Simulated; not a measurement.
# La2In2Pd4, PBE with spin-orbit coupling: a self-consistent calculation at fixed positions

Program: an electronic-structure code (development build), plane waves with its own PAW datasets. The cell matches entry 2000487 of the Crystallography Open Database, at 0.988 times its volume per atom.

## Input

Lengths are in Å, energies in eV and positions fractional. Keys for the starting density, mixing and convergence are left out.

```yaml
crystal:
  lattice:
    - [2.312695, 4.005701, 0.0]
    - [-2.312695, 4.005701, 0.0]
    - [0.0, 0.0, 9.315514]
  atoms:
    - { symbol: La, position: [0.3333, 0.3334, 0.25] }
    - { symbol: La, position: [0.6666, 0.6667, 0.75] }
    - { symbol: In, position: [0.0, 0.0, 0.0] }
    - { symbol: In, position: [0.0, 0.0, 0.5] }
    - { symbol: Pd, position: [0.3333, 0.3334, 0.5773] }
    - { symbol: Pd, position: [0.6666, 0.6667, 0.0773] }
    - { symbol: Pd, position: [0.3333, 0.3334, 0.9227] }
    - { symbol: Pd, position: [0.6667, 0.6667, 0.4227] }
kpoints:
  mp_grid: { grid: [5, 5, 2], shift: [0.0, 0.0, 0.5] }
magnetization:
  noncollinear: true
  spin_orbit: true
scf:
  occupations: { method: gaussian, width: 0.1086 }
hamiltonian:
  pseudopotentials: { kind: paw_fr }
  xc: pbe
basis:
  ecutwfc: 420
```

## Result

- Free energy: -51616.3638 eV per cell, -6452.0455 eV per atom (its zero depends on the PAW datasets)
- Energy extrapolated to zero smearing: -51616.3532 eV per cell
- Valence electrons: 120
- k-points at the start of the run: 25
- Spin: spinor wavefunctions, with every site's spin moment under 0.01 μB

Electrons near each atom are the smooth valence density's integral over a sphere (radii in Å: La 1.40, In 1.40, Pd 1.40). The spheres may overlap, only waves up to 11 Å⁻¹ are summed, and the values aren't ionic charges.

| Atom | Electrons |
|---|---|
| La 1 | 8.22 |
| La 2 | 8.22 |
| In 3 | 11.61 |
| In 4 | 11.61 |
| Pd 5 | 17.34 |
| Pd 6 | 17.34 |
| Pd 7 | 17.34 |
| Pd 8 | 17.34 |

Long-wave Fourier components of the smooth valence density, as its integral over the cell times exp(-iG·r), in electrons:

| h k l | d, Å | Re | Im |
|---|---|---|---|
| 0 0 2 | 4.658 | 40.0 | 0.00 |
| 0 1 0 | 4.006 | -15.4 | 0.01 |
| 1 0 0 | 4.006 | -15.4 | -0.01 |
| 1 1 0 | 4.006 | -15.4 | 0.00 |
| 0 1 1 | 3.680 | 12.3 | 0.00 |
| 0 1 -1 | 3.680 | -12.3 | 0.00 |
| 1 0 1 | 3.680 | 12.3 | 0.00 |
| 1 0 -1 | 3.680 | -12.3 | 0.00 |
| 1 1 1 | 3.680 | -12.3 | 0.00 |
| 1 1 -1 | 3.680 | 12.3 | -0.01 |
| 0 1 2 | 3.037 | 6.07 | 0.00 |
| 0 1 -2 | 3.037 | 6.07 | 0.00 |
| 1 0 2 | 3.037 | 6.07 | 0.00 |
| 1 0 -2 | 3.037 | 6.08 | -0.01 |

This state isn't known to be the ground state.
